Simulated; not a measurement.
# YbSbO6Re2, a composed functional: a self-consistent calculation at fixed positions

Program: an electronic-structure code (development build), plane waves with its own PAW datasets. The cell is a known structure type with other elements put in, then strained and with its atoms displaced. It was generated, and needn't be a real material.

## Input

Lengths are in Å, energies in eV and positions fractional. Keys for the starting density, mixing and convergence are left out.

```yaml
crystal:
  lattice:
    - [-0.073262, 3.914144, 3.750467]
    - [3.735247, -0.065923, 3.743128]
    - [3.8005, 3.972058, -0.131176]
  atoms:
    - { symbol: Yb, position: [0.522716, 0.51923, 0.491982] }
    - { symbol: Sb, position: [0.984215, 0.992525, 0.012352] }
    - { symbol: O, position: [0.763089, 0.225293, 0.232293] }
    - { symbol: O, position: [0.20683, 0.777657, 0.249221] }
    - { symbol: O, position: [0.226466, 0.774135, 0.76736] }
    - { symbol: O, position: [0.763121, 0.23135, 0.78245] }
    - { symbol: O, position: [0.236698, 0.228034, 0.760306] }
    - { symbol: O, position: [0.785307, 0.760387, 0.224524] }
    - { symbol: Re, position: [0.275878, 0.266477, 0.231954] }
    - { symbol: Re, position: [0.768602, 0.759158, 0.765287] }
kpoints:
  mp_grid: { grid: [4, 4, 4], shift: [0.0, 0.5, 0.0] }
magnetization:
  spin_polarized: false
scf:
  occupations: { method: fermi_dirac }
  lower_state_search: "off"
hamiltonian:
  pseudopotentials: { kind: paw }
  xc:
    exchange: { pbe: { weight: 1.0, kappa: 1.183, mu: 0.2703 } }
    correlation: lda
total_charge: 1
basis:
  ecutwfc: 420
```

## Result

- Free energy: -46108.0464 eV per cell, -4610.8046 eV per atom (its zero depends on the PAW datasets)
- Energy extrapolated to zero smearing: -46107.7449 eV per cell
- Valence electrons: 104
- k-points at the start of the run: 32
- Spin: not polarised

Electrons near each atom are the smooth valence density's integral over a sphere (radii in Å: Yb 1.40, Sb 1.40, O 0.95, Re 1.40). The spheres may overlap, only waves up to 11 Å⁻¹ are summed, and the values aren't ionic charges.

| Atom | Electrons |
|---|---|
| Yb 1 | 22.75 |
| Sb 2 | 16.67 |
| O 3 | 5.94 |
| O 4 | 5.80 |
| O 5 | 5.91 |
| O 6 | 5.86 |
| O 7 | 5.77 |
| O 8 | 6.11 |
| Re 9 | 12.85 |
| Re 10 | 12.87 |

Long-wave Fourier components of the smooth valence density, as its integral over the cell times exp(-iG·r), in electrons:

| h k l | d, Å | Re | Im |
|---|---|---|---|
| 0 0 1 | 4.558 | -2.69 | -1.91 |
| 1 0 0 | 4.470 | -4.13 | 4.08 |
| 0 1 0 | 4.452 | -4.59 | 2.93 |
| 1 1 1 | 4.354 | -4.79 | 5.17 |
| 1 0 1 | 3.974 | 19.8 | 1.36 |
| 1 1 0 | 3.809 | 19.1 | 2.42 |
| 0 1 1 | 3.803 | 19.3 | -0.66 |
| 0 1 -1 | 2.795 | 30.5 | -3.48 |
| 1 -1 0 | 2.752 | 30.8 | -2.96 |
| 1 1 2 | 2.744 | 29.9 | -4.24 |
| 1 0 -1 | 2.741 | 29.6 | -1.39 |
| 2 1 1 | 2.707 | 28.4 | -8.52 |
| 1 2 1 | 2.643 | 27.9 | -9.37 |
| 1 0 2 | 2.405 | -10.6 | 0.77 |

This state isn't known to be the ground state.
